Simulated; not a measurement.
# CdBa2, PBE: a self-consistent calculation at fixed positions

Program: an electronic-structure code (development build), plane waves with its own PAW datasets. The cell matches entry 1542138 of the Crystallography Open Database, at 1.000 times its volume per atom.

## Input

Lengths are in Å, energies in eV and positions fractional. Keys for the starting density, mixing and convergence are left out.

```yaml
crystal:
  lattice:
    - [0.0, 4.272545, 0.0]
    - [4.272545, 0.0, 0.0]
    - [2.136272, 2.136272, -7.600969]
  atoms:
    - { symbol: Cd, position: [0.0, 0.0, 0.0] }
    - { symbol: Ba, position: [0.37, 0.37, 0.26] }
    - { symbol: Ba, position: [0.63, 0.63, 0.74] }
kpoints:
  mp_grid: { grid: [5, 5, 3], shift: [0.0, 0.0, 0.0] }
magnetization:
  spin_polarized: false
scf:
  occupations: { method: fermi_dirac }
  lower_state_search: "off"
hamiltonian:
  pseudopotentials: { kind: paw }
  xc: pbe
basis:
  ecutwfc: 420
```

## Result

- Free energy: -20154.3030 eV per cell, -6718.1010 eV per atom (its zero depends on the PAW datasets)
- Energy extrapolated to zero smearing: -20154.2469 eV per cell
- Valence electrons: 40
- k-points at the start of the run: 24
- Spin: not polarised

Electrons near each atom are the smooth valence density's integral over a sphere (radii in Å: Cd 1.40, Ba 1.40). The spheres may overlap, only waves up to 11 Å⁻¹ are summed, and the values aren't ionic charges.

| Atom | Electrons |
|---|---|
| Cd 1 | 18.72 |
| Ba 2 | 7.35 |
| Ba 3 | 7.35 |

Long-wave Fourier components of the smooth valence density, as its integral over the cell times exp(-iG·r), in electrons:

| h k l | d, Å | Re | Im |
|---|---|---|---|
| 0 0 1 | 7.601 | 17.7 | 0.00 |
| 0 1 0 | 4.113 | 8.76 | 0.00 |
| 0 1 1 | 4.113 | 8.76 | 0.00 |
| 1 0 0 | 4.113 | 8.76 | 0.00 |
| 1 0 1 | 4.113 | 8.76 | 0.00 |
| 0 0 2 | 3.800 | 5.83 | 0.00 |
| 0 1 2 | 3.266 | 20.2 | 0.00 |
| 1 0 2 | 3.266 | 20.2 | 0.00 |
| 0 1 -1 | 3.266 | 20.2 | 0.00 |
| 1 0 -1 | 3.266 | 20.2 | 0.00 |
| 1 1 1 | 3.021 | 20.4 | 0.00 |
| 1 -1 0 | 3.021 | 20.4 | 0.00 |
| 1 1 0 | 2.808 | 12.3 | 0.00 |
| 1 1 2 | 2.808 | 12.3 | 0.00 |

This state isn't known to be the ground state.
